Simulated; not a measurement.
# F6K2Ir, PBE: a self-consistent calculation at fixed positions

Program: an electronic-structure code (development build), plane waves with its own PAW datasets. The cell is strained, with displaced atoms. It was generated, and needn't be a real material.

## Input

Lengths are in Å, energies in eV and positions fractional. Keys for the starting density, mixing and convergence are left out.

```yaml
crystal:
  lattice:
    - [5.78181, -0.152462, 0.211876]
    - [-3.022941, 5.019494, -0.099568]
    - [0.170216, 0.005909, 4.439073]
  atoms:
    - { symbol: F, position: [0.162642, 0.833629, 0.227186] }
    - { symbol: F, position: [0.158695, 0.324673, 0.224118] }
    - { symbol: F, position: [0.673808, 0.841894, 0.226701] }
    - { symbol: F, position: [0.843506, 0.160441, 0.777773] }
    - { symbol: F, position: [0.318906, 0.154034, 0.776754] }
    - { symbol: F, position: [0.847401, 0.685209, 0.773345] }
    - { symbol: K, position: [0.329862, 0.670799, 0.715838] }
    - { symbol: K, position: [0.671511, 0.340552, 0.294582] }
    - { symbol: Ir, position: [0.990716, 0.008517, 0.004499] }
kpoints:
  mp_grid: { grid: [4, 4, 4], shift: [0.0, 0.0, 0.5] }
magnetization:
  spin_polarized: false
scf:
  occupations: { method: fermi_dirac }
  lower_state_search: "off"
hamiltonian:
  pseudopotentials: { kind: paw }
  xc: pbe
basis:
  ecutwfc: 420
```

## Result

- Free energy: -19862.9323 eV per cell, -2206.9925 eV per atom (its zero depends on the PAW datasets)
- Energy extrapolated to zero smearing: -19862.8207 eV per cell
- Valence electrons: 77
- k-points at the start of the run: 32
- Spin: not polarised

Electrons near each atom are the smooth valence density's integral over a sphere (radii in Å: F 0.96, K 1.40, Ir 1.40). The spheres may overlap, only waves up to 11 Å⁻¹ are summed, and the values aren't ionic charges.

| Atom | Electrons |
|---|---|
| F 1 | 6.68 |
| F 2 | 6.79 |
| F 3 | 6.84 |
| F 4 | 6.76 |
| F 5 | 6.79 |
| F 6 | 6.75 |
| K 7 | 7.84 |
| K 8 | 7.84 |
| Ir 9 | 17.30 |

Long-wave Fourier components of the smooth valence density, as the integral over the cell of the density times exp(-iG·r), in electrons:

| h k l | d, Å | Re | Im |
|---|---|---|---|
| 1 -1 0 | 5.097 | 13.7 | 1.57 |
| 0 1 0 | 4.938 | 14.7 | -0.03 |
| 1 0 0 | 4.866 | 15.2 | 0.35 |
| 0 0 1 | 4.430 | 15.4 | -0.30 |
| 1 -1 1 | 3.454 | 13.3 | 1.76 |
| 1 0 1 | 3.389 | 13.8 | 0.41 |
| 0 1 1 | 3.307 | 12.7 | -0.04 |
| 0 1 -1 | 3.288 | 13.3 | -1.15 |
| 1 -1 -1 | 3.243 | 12.3 | 1.66 |
| 1 0 -1 | 3.173 | 12.2 | 0.01 |
| 1 -2 0 | 2.926 | 8.50 | 2.36 |
| 2 -1 0 | 2.882 | 8.35 | 2.05 |
| 1 1 0 | 2.795 | 8.24 | -0.19 |
| 2 -2 0 | 2.549 | -11.6 | 1.84 |

This state isn't known to be the ground state.
